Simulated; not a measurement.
# RbF3V, PBE: a self-consistent calculation at fixed positions

Program: an electronic-structure code (development build), plane waves with its own PAW datasets. The cell is strained, with displaced atoms. It was generated, and needn't be a real material.

## Input

Lengths are in Å, energies in eV and positions fractional. Keys for the starting density, mixing and convergence are left out.

```yaml
crystal:
  lattice:
    - [4.235925, -0.024733, 0.103321]
    - [-0.024733, 4.236429, 0.046559]
    - [0.103321, 0.046559, 4.005038]
  atoms:
    - { symbol: Rb, position: [0.048952, 0.017645, 0.998536] }
    - { symbol: F, position: [0.504807, 0.519763, 0.999123] }
    - { symbol: F, position: [0.085666, 0.495784, 0.53828] }
    - { symbol: F, position: [0.481465, 0.031522, 0.479841] }
    - { symbol: V, position: [0.474638, 0.467237, 0.52951] }
kpoints:
  mp_grid: { grid: [4, 4, 5], shift: [0.0, 0.0, 0.0] }
magnetization:
  spin_polarized: true
  magnetic_field: 43.14
scf:
  occupations: { method: fermi_dirac }
hamiltonian:
  pseudopotentials: { kind: paw }
  xc: pbe
basis:
  ecutwfc: 420
```

## Result

- Free energy: -8607.5363 eV per cell, -1721.5073 eV per atom (its zero depends on the PAW datasets)
- Energy extrapolated to zero smearing: -8607.5327 eV per cell
- Valence electrons: 43
- k-points at the start of the run: 42
- Spin: collinear
- Total spin moment of the cell: about 3.0 μB

Electrons near each atom are the smooth valence density's integral over a sphere (radii in Å: Rb 1.40, F 0.96, V 1.40). The spheres may overlap, only waves up to 11 Å⁻¹ are summed, and the values aren't ionic charges. The spin moments are the program's own, from other spheres that don't overlap.

| Atom | Electrons | Spin moment, μB |
|---|---|---|
| Rb 1 | 7.51 | 0.01 |
| F 2 | 6.76 | 0.03 |
| F 3 | 6.87 | 0.06 |
| F 4 | 6.77 | 0.03 |
| V 5 | 13.60 | 1.72 |

Long-wave Fourier components of the smooth valence density, as its integral over the cell times exp(-iG·r), in electrons:

| h k l | d, Å | Re | Im |
|---|---|---|---|
| 0 1 0 | 4.235 | -10.4 | -3.34 |
| 1 0 0 | 4.232 | -11.5 | -7.13 |
| 0 0 1 | 4.000 | -10.0 | 2.59 |
| 1 -1 0 | 3.013 | 8.19 | 0.54 |
| 1 0 1 | 2.983 | 8.33 | 3.89 |
| 1 1 0 | 2.975 | 6.73 | 3.64 |
| 0 1 1 | 2.942 | 6.87 | -0.36 |
| 0 1 -1 | 2.875 | 6.20 | 6.51 |
| 1 0 -1 | 2.837 | 6.19 | 3.26 |
| 1 1 1 | 2.449 | 8.79 | -6.35 |
| 1 -1 1 | 2.429 | 8.36 | 0.19 |
| 1 -1 -1 | 2.384 | 9.62 | -1.79 |
| 1 1 -1 | 2.330 | 10.3 | -7.73 |
| 0 2 0 | 2.118 | 20.1 | -0.45 |

This state isn't known to be the ground state.
